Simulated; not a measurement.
# NbF6La2, a composed functional: a self-consistent calculation at fixed positions

Program: an electronic-structure code (development build), plane waves with its own PAW datasets. The cell is a known structure type with other elements put in, at an estimated volume. It was generated, and needn't be a real material.

## Input

Lengths are in Å, energies in eV and positions fractional. Keys for the starting density, mixing and convergence are left out.

```yaml
crystal:
  lattice:
    - [2.738411, 4.743066, 0.0]
    - [-2.738411, 4.743066, 0.0]
    - [0.0, 0.0, 5.09481]
  atoms:
    - { symbol: Nb, position: [0.0, 0.0, 0.0] }
    - { symbol: F, position: [0.329, 0.671, 0.259] }
    - { symbol: F, position: [0.0, 0.329, 0.259] }
    - { symbol: F, position: [0.671, 0.0, 0.259] }
    - { symbol: F, position: [0.0, 0.671, 0.741] }
    - { symbol: F, position: [0.671, 0.329, 0.741] }
    - { symbol: F, position: [0.329, 0.0, 0.741] }
    - { symbol: La, position: [0.3333, 0.3334, 0.5] }
    - { symbol: La, position: [0.6667, 0.6666, 0.5] }
kpoints:
  mp_grid: { grid: [4, 4, 4], shift: [0.0, 0.0, 0.0] }
magnetization:
  spin_polarized: false
scf:
  occupations: { method: fermi_dirac }
  lower_state_search: "off"
hamiltonian:
  pseudopotentials: { kind: paw }
  xc: { exchange: r2scan, correlation: pbe }
basis:
  ecutwfc: 500
```

## Result

- Free energy: -21954.5341 eV per cell, -2439.3927 eV per atom (its zero depends on the PAW datasets)
- Energy extrapolated to zero smearing: -21954.3917 eV per cell
- Valence electrons: 77
- k-points at the start of the run: 24
- Spin: not polarised

Electrons near each atom are the smooth valence density's integral over a sphere (radii in Å: Nb 1.40, F 0.96, La 1.40). The spheres may overlap, only waves up to 11 Å⁻¹ are summed, and the values aren't ionic charges.

| Atom | Electrons |
|---|---|
| Nb 1 | 11.37 |
| F 2 | 6.85 |
| F 3 | 6.85 |
| F 4 | 6.85 |
| F 5 | 6.85 |
| F 6 | 6.85 |
| F 7 | 6.85 |
| La 8 | 8.73 |
| La 9 | 8.73 |

Long-wave Fourier components of the smooth valence density, as its integral over the cell times exp(-iG·r), in electrons:

| h k l | d, Å | Re | Im |
|---|---|---|---|
| 0 0 1 | 5.095 | -6.97 | 0.00 |
| 0 1 0 | 4.743 | 3.32 | 0.00 |
| 1 0 0 | 4.743 | 3.33 | 0.00 |
| 1 1 0 | 4.743 | 3.33 | 0.00 |
| 0 1 1 | 3.472 | 13.1 | 0.00 |
| 0 1 -1 | 3.472 | 13.1 | 0.00 |
| 1 0 1 | 3.471 | 13.1 | 0.00 |
| 1 0 -1 | 3.471 | 13.1 | 0.00 |
| 1 1 1 | 3.471 | 13.1 | 0.00 |
| 1 1 -1 | 3.471 | 13.1 | 0.00 |
| 1 2 0 | 2.738 | -2.68 | 0.00 |
| 1 -1 0 | 2.738 | -2.68 | 0.00 |
| 2 1 0 | 2.738 | -2.68 | 0.00 |
| 0 0 2 | 2.547 | -17.9 | 0.00 |

This state isn't known to be the ground state.
